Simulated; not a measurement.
# VSbO4Pt, a composed functional: a self-consistent calculation at fixed positions

Program: an electronic-structure code (development build), plane waves with its own PAW datasets. The cell is a crystal's, with a point defect. It was generated, and needn't be a real material.

## Input

Lengths are in Å, energies in eV and positions fractional. Keys for the starting density, mixing and convergence are left out.

```yaml
crystal:
  lattice:
    - [-2.764914, 2.764396, 3.715708]
    - [2.735629, -2.682715, 3.63382]
    - [2.744196, 2.661997, -3.655431]
  atoms:
    - { symbol: V, position: [0.98964, 0.981597, 0.989597] }
    - { symbol: Sb, position: [0.196726, 0.720551, 0.454741] }
    - { symbol: O, position: [0.397421, 0.359124, 0.553573] }
    - { symbol: O, position: [0.681923, 0.16455, 0.046037] }
    - { symbol: O, position: [0.860623, 0.842709, 0.487815] }
    - { symbol: O, position: [0.071417, 0.618645, 0.92037] }
    - { symbol: Pt, position: [0.379913, 0.329385, 0.93212] }
kpoints:
  mp_grid: { grid: [2, 3, 3], shift: [0, 0, 0] }
magnetization:
  spin_polarized: false
scf:
  occupations: { method: fermi_dirac }
hamiltonian:
  pseudopotentials: { kind: paw }
  xc:
    exchange: pbe
    correlation: pbe
    exx: { coeff: 0.361, omega: 0.181 }
basis:
  ecutwfc: 420
```

## Result

The hybrid ran on the mesh above. Its free energy and density were then corrected to a 4×4×5 mesh, by adding the change that a PBE run showed between the two meshes.

- Free energy: -24188.3164 eV per cell, -3455.4738 eV per atom (its zero depends on the PAW datasets)
- Valence electrons: 70
- k-points at the start of the run: 10
- Spin: not polarised

Electrons near each atom are the smooth valence density's integral over a sphere (radii in Å: V 1.40, Sb 1.40, O 0.95, Pt 1.40). The spheres may overlap, only waves up to 11 Å⁻¹ are summed, and the values aren't ionic charges.

| Atom | Electrons |
|---|---|
| V 1 | 12.06 |
| Sb 2 | 12.92 |
| O 3 | 5.52 |
| O 4 | 5.72 |
| O 5 | 5.63 |
| O 6 | 5.63 |
| Pt 7 | 17.06 |

Long-wave Fourier components of the smooth valence density, as its integral over the cell times exp(-iG·r), in electrons:

| h k l | d, Å | Re | Im |
|---|---|---|---|
| 1 0 0 | 4.412 | 5.19 | -15.9 |
| 1 0 -1 | 4.409 | -4.85 | 6.76 |
| 0 1 0 | 4.376 | -0.27 | -0.83 |
| 0 1 -1 | 4.319 | -1.43 | -16.5 |
| 1 -1 0 | 3.870 | 11.6 | -8.84 |
| 0 0 1 | 3.841 | 10.5 | 5.39 |
| 1 1 -1 | 3.674 | 5.98 | 11.1 |
| 1 -1 -1 | 2.740 | 6.25 | -8.30 |
| 1 -1 1 | 2.713 | 10.5 | 5.68 |
| 2 0 -1 | 2.693 | 19.1 | -4.22 |
| 1 1 0 | 2.669 | 11.6 | 29.5 |
| 1 1 -2 | 2.642 | 20.2 | 22.6 |
| 0 2 -1 | 2.636 | 14.5 | -3.85 |
| 2 -1 -1 | 2.339 | -1.41 | -8.02 |

This state isn't known to be the ground state.
